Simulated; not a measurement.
# Ag8S12Ge3, r2SCAN: a self-consistent calculation at fixed positions

Program: an electronic-structure code (development build), plane waves with its own PAW datasets. The cell is a crystal's, with a point defect. It was generated, and needn't be a real material.

## Input

Lengths are in Å, energies in eV and positions fractional. Keys for the starting density, mixing and convergence are left out.

```yaml
crystal:
  lattice:
    - [6.068281, 3.672951, -0.038879]
    - [5.794813, -3.217454, -0.014876]
    - [0.057845, 0.043022, -12.673942]
  atoms:
    - { symbol: Ag, position: [0.980048, 0.332142, 0.025527] }
    - { symbol: Ag, position: [0.979588, 0.335695, 0.514404] }
    - { symbol: Ag, position: [0.990588, 0.714503, 0.263706] }
    - { symbol: Ag, position: [0.971603, 0.730019, 0.749358] }
    - { symbol: Ag, position: [0.699143, 0.956484, 0.018199] }
    - { symbol: Ag, position: [0.683136, 0.059412, 0.515064] }
    - { symbol: Ag, position: [0.270595, 0.030949, 0.26346] }
    - { symbol: Ag, position: [0.297705, 0.010849, 0.768312] }
    - { symbol: S, position: [0.30749, 0.67822, 0.344977] }
    - { symbol: S, position: [0.335711, 0.676132, 0.828499] }
    - { symbol: S, position: [0.674618, 0.334176, 0.093645] }
    - { symbol: S, position: [0.69534, 0.311424, 0.591527] }
    - { symbol: S, position: [0.928798, 0.332857, 0.302549] }
    - { symbol: S, position: [0.956795, 0.349579, 0.793055] }
    - { symbol: S, position: [0.04349, 0.632066, 0.025341] }
    - { symbol: S, position: [0.0449, 0.658079, 0.541733] }
    - { symbol: S, position: [0.65887, 0.038896, 0.292043] }
    - { symbol: S, position: [0.655863, 0.051142, 0.793315] }
    - { symbol: S, position: [0.30356, 0.965103, 0.03923] }
    - { symbol: S, position: [0.314146, 0.94309, 0.550461] }
    - { symbol: Ge, position: [0.406121, 0.596998, 0.52949] }
    - { symbol: Ge, position: [0.61656, 0.391065, 0.273047] }
    - { symbol: Ge, position: [0.597743, 0.391321, 0.773332] }
kpoints:
  mp_grid: { grid: [3, 3, 2], shift: [0.0, 0.5, 0.0] }
magnetization:
  spin_polarized: false
scf:
  occupations: { method: fermi_dirac, width: 0.0521 }
  lower_state_search: "off"
hamiltonian:
  pseudopotentials: { kind: paw }
  xc: r2scan
basis:
  ecutwfc: 500
```

## Result

- Free energy: -84606.1670 eV per cell, -3678.5290 eV per atom (its zero depends on the PAW datasets)
- Energy extrapolated to zero smearing: -84606.1011 eV per cell
- Valence electrons: 266
- k-points at the start of the run: 10
- Spin: not polarised

Electrons near each atom are the smooth valence density's integral over a sphere (radii in Å: Ag 1.40, S 1.32, Ge 1.40). The spheres may overlap, only waves up to 11 Å⁻¹ are summed, and the values aren't ionic charges.

| Atom | Electrons |
|---|---|
| Ag 1 | 18.22 |
| Ag 2 | 18.16 |
| Ag 3 | 18.10 |
| Ag 4 | 18.11 |
| Ag 5 | 17.95 |
| Ag 6 | 18.38 |
| Ag 7 | 18.06 |
| Ag 8 | 18.18 |
| S 9 | 5.47 |
| S 10 | 5.65 |
| S 11 | 5.32 |
| S 12 | 6.12 |
| S 13 | 5.57 |
| S 14 | 5.31 |
| S 15 | 5.28 |
| S 16 | 5.33 |
| S 17 | 5.44 |
| S 18 | 5.57 |
| S 19 | 5.08 |
| S 20 | 5.48 |
| Ge 21 | 13.38 |
| Ge 22 | 13.43 |
| Ge 23 | 13.53 |

Long-wave Fourier components of the smooth valence density, as its integral over the cell times exp(-iG·r), in electrons:

| h k l | d, Å | Re | Im |
|---|---|---|---|
| 0 0 1 | 12.673 | -15.1 | 2.18 |
| 0 0 2 | 6.337 | -13.2 | -2.37 |
| 1 0 0 | 6.157 | 19.9 | 15.3 |
| 1 1 0 | 5.918 | 2.35 | -0.89 |
| 0 1 0 | 5.753 | 12.2 | -10.8 |
| 1 0 1 | 5.560 | 9.99 | -0.38 |
| 1 0 -1 | 5.516 | 7.32 | 13.0 |
| 1 1 1 | 5.380 | -23.8 | -2.66 |
| 1 1 -1 | 5.344 | -18.9 | -6.27 |
| 0 1 -1 | 5.241 | 14.9 | 1.57 |
| 0 1 1 | 5.237 | 6.22 | 1.23 |
| 1 0 2 | 4.438 | 15.0 | 22.2 |
| 1 0 -2 | 4.393 | -4.09 | 33.3 |
| 1 1 2 | 4.344 | -12.3 | 2.15 |

This state isn't known to be the ground state.
